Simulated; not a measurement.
# In2Cd2, PBE: a self-consistent calculation at fixed positions

Program: an electronic-structure code (development build), plane waves with its own PAW datasets. The cell is a known structure type with other elements put in, then strained and with its atoms displaced. It was generated, and needn't be a real material.

## Input

Lengths are in Å, energies in eV and positions fractional. Keys for the starting density, mixing and convergence are left out.

```yaml
crystal:
  lattice:
    - [-0.071925, 3.798187, 3.767119]
    - [3.713238, -0.032767, 3.727962]
    - [3.752429, 3.79822, -0.071957]
  atoms:
    - { symbol: In, position: [0.063874, 0.017781, 0.956989] }
    - { symbol: In, position: [0.291333, 0.326263, 0.182981] }
    - { symbol: Cd, position: [0.512077, 0.476068, 0.507644] }
    - { symbol: Cd, position: [0.707126, 0.722861, 0.857086] }
kpoints:
  mp_grid: { grid: [4, 4, 4], shift: [0.5, 0.5, 0.0] }
magnetization:
  spin_polarized: false
scf:
  occupations: { method: fermi_dirac }
  lower_state_search: "off"
hamiltonian:
  pseudopotentials: { kind: paw }
  xc: pbe
basis:
  ecutwfc: 420
```

## Result

- Free energy: -27703.9779 eV per cell, -6925.9945 eV per atom (its zero depends on the PAW datasets)
- Energy extrapolated to zero smearing: -27703.9399 eV per cell
- Valence electrons: 66
- k-points at the start of the run: 32
- Spin: not polarised

Electrons near each atom are the smooth valence density's integral over a sphere (radii in Å: In 1.40, Cd 1.40). The spheres may overlap, only waves up to 11 Å⁻¹ are summed, and the values aren't ionic charges.

| Atom | Electrons |
|---|---|
| In 1 | 11.37 |
| In 2 | 11.38 |
| Cd 3 | 18.66 |
| Cd 4 | 18.69 |

Long-wave Fourier components of the smooth valence density, as its integral over the cell times exp(-iG·r), in electrons:

| h k l | d, Å | Re | Im |
|---|---|---|---|
| 1 0 0 | 4.418 | -14.2 | 3.72 |
| 0 0 1 | 4.418 | 7.29 | 7.25 |
| 0 1 0 | 4.356 | -13.7 | 3.88 |
| 1 1 1 | 4.306 | -7.54 | -9.33 |
| 1 0 1 | 3.814 | 1.16 | 1.52 |
| 1 1 0 | 3.782 | 2.60 | -3.75 |
| 0 1 1 | 3.768 | 1.72 | 10.9 |
| 1 0 -1 | 2.709 | 30.5 | 1.20 |
| 0 1 -1 | 2.698 | 31.0 | 3.89 |
| 1 -1 0 | 2.692 | 37.6 | -2.01 |
| 2 1 1 | 2.674 | 35.7 | -7.86 |
| 1 1 2 | 2.669 | 33.3 | -9.08 |
| 1 2 1 | 2.631 | 35.0 | -5.63 |
| 1 1 -1 | 2.304 | -21.6 | -2.89 |

This state isn't known to be the ground state.
